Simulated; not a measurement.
# Sr4N2Br2, PBE: a self-consistent calculation at fixed positions

Program: an electronic-structure code (development build), plane waves with its own PAW datasets. The cell is a slab in vacuum. It was generated, and needn't be a real material.

## Input

Lengths are in Å, energies in eV and positions fractional. Keys for the starting density, mixing and convergence are left out.

```yaml
crystal:
  lattice:
    - [3.975606, 0.0, 0.0]
    - [-1.982011, 3.450239, 0.0]
    - [0.0, 0.0, 28.74631259]
  atoms:
    - { symbol: Sr, position: [0.016057, 0.862608, 0.38560071] }
    - { symbol: Sr, position: [0.653692, 0.286654, 0.63289453] }
    - { symbol: Sr, position: [0.703806, 0.295986, 0.2956901] }
    - { symbol: Sr, position: [0.386621, 0.661091, 0.53878869] }
    - { symbol: "N", position: [0.401421, 0.610393, 0.34138557] }
    - { symbol: "N", position: [0.07267, 0.943314, 0.58279416] }
    - { symbol: Br, position: [0.650809, 0.310221, 0.46595842] }
    - { symbol: Br, position: [0.41207, 0.556168, 0.7043099] }
kpoints:
  mp_grid: { grid: [5, 5, 1], shift: [0.0, 0.0, 0.0] }
magnetization:
  spin_polarized: false
scf:
  occupations: { method: fermi_dirac }
  lower_state_search: "off"
hamiltonian:
  pseudopotentials: { kind: paw }
  xc: pbe
efield:
  axis: 3
  dipole_correction: true
basis:
  ecutwfc: 420
```

## Result

- Free energy: -20519.0557 eV per cell, -2564.8820 eV per atom (its zero depends on the PAW datasets)
- Energy extrapolated to zero smearing: -20518.9762 eV per cell
- Valence electrons: 64
- k-points at the start of the run: 13
- Spin: not polarised

Electrons near each atom are the smooth valence density's integral over a sphere (radii in Å: Sr 1.40, N 1.02, Br 1.40). The spheres may overlap, only waves up to 11 Å⁻¹ are summed, and the values aren't ionic charges.

| Atom | Electrons |
|---|---|
| Sr 1 | 8.15 |
| Sr 2 | 8.15 |
| Sr 3 | 8.11 |
| Sr 4 | 8.17 |
| N 5 | 4.68 |
| N 6 | 4.64 |
| Br 7 | 6.17 |
| Br 8 | 6.08 |

Long-wave Fourier components of the smooth valence density, as its integral over the cell times exp(-iG·r), in electrons:

| h k l | d, Å | Re | Im |
|---|---|---|---|
| 0 0 1 | 28.746 | -42.2 | -2.76 |
| 0 0 2 | 14.373 | 1.65 | 0.05 |
| 0 0 3 | 9.582 | 17.0 | 5.84 |
| 0 0 4 | 7.187 | -7.44 | -8.65 |
| 0 0 5 | 5.749 | -4.80 | 6.10 |
| 0 0 6 | 4.791 | 3.29 | -1.54 |
| 0 0 7 | 4.107 | 3.00 | -0.54 |
| 0 0 8 | 3.593 | -1.71 | -0.38 |
| 0 1 0 | 3.450 | -6.25 | 0.11 |
| 1 0 0 | 3.447 | -8.28 | 2.50 |
| 1 -1 0 | 3.442 | -1.83 | -5.28 |
| 0 1 1 | 3.426 | 2.27 | -3.17 |
| 0 1 -1 | 3.426 | 1.97 | -1.26 |
| 1 0 1 | 3.423 | 7.50 | -3.40 |

This state isn't known to be the ground state.
